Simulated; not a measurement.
# AlTiCu2, PBE: a self-consistent calculation at fixed positions

Program: an electronic-structure code (development build), plane waves with its own PAW datasets. The cell is a slab in vacuum. It was generated, and needn't be a real material.

## Input

Lengths are in Å, energies in eV and positions fractional. Keys for the starting density, mixing and convergence are left out.

```yaml
crystal:
  lattice:
    - [4.236093, 0.0, 0.0]
    - [-0.012702, -4.262399, 0.0]
    - [0.0, 0.0, 15.328465]
  atoms:
    - { symbol: Al, position: [0.371339, 0.671722, 0.147119] }
    - { symbol: Ti, position: [0.897055, 0.119211, 0.157662] }
    - { symbol: Cu, position: [0.373696, 0.141613, 0.052337] }
    - { symbol: Cu, position: [0.877957, 0.596054, 0.041153] }
kpoints:
  mp_grid: { grid: [4, 4, 1], shift: [0.0, 0.0, 0.0] }
magnetization:
  spin_polarized: false
scf:
  occupations: { method: fermi_dirac }
  lower_state_search: "off"
hamiltonian:
  pseudopotentials: { kind: paw }
  xc: pbe
basis:
  ecutwfc: 420
```

## Result

- Free energy: -16284.4337 eV per cell, -4071.1084 eV per atom (its zero depends on the PAW datasets)
- Energy extrapolated to zero smearing: -16284.3344 eV per cell
- Valence electrons: 53
- k-points at the start of the run: 10
- Spin: not polarised

Electrons near each atom are the smooth valence density's integral over a sphere (radii in Å: Al 1.40, Ti 1.40, Cu 1.40). The spheres may overlap, only waves up to 11 Å⁻¹ are summed, and the values aren't ionic charges.

| Atom | Electrons |
|---|---|
| Al 1 | 2.02 |
| Ti 2 | 10.58 |
| Cu 3 | 18.37 |
| Cu 4 | 18.25 |

Long-wave Fourier components of the smooth valence density, as its integral over the cell times exp(-iG·r), in electrons:

| h k l | d, Å | Re | Im |
|---|---|---|---|
| 0 0 1 | 15.329 | 44.0 | -22.9 |
| 0 0 2 | 7.664 | 25.1 | -32.4 |
| 0 0 3 | 5.109 | 10.4 | -28.8 |
| 0 1 0 | 4.262 | 2.79 | -8.35 |
| 1 0 0 | 4.236 | 6.56 | 4.09 |
| 0 1 1 | 4.107 | -5.77 | -10.5 |
| 0 1 -1 | 4.107 | 5.80 | -0.95 |
| 1 0 1 | 4.083 | 6.75 | -2.12 |
| 1 0 -1 | 4.083 | 1.15 | 6.81 |
| 0 0 4 | 3.832 | 5.11 | -22.5 |
| 0 1 2 | 3.725 | -13.1 | -4.91 |
| 0 1 -2 | 3.725 | 1.83 | 4.85 |
| 1 0 2 | 3.708 | 1.27 | -5.47 |
| 1 0 -2 | 3.708 | -3.71 | 3.29 |

This state isn't known to be the ground state.
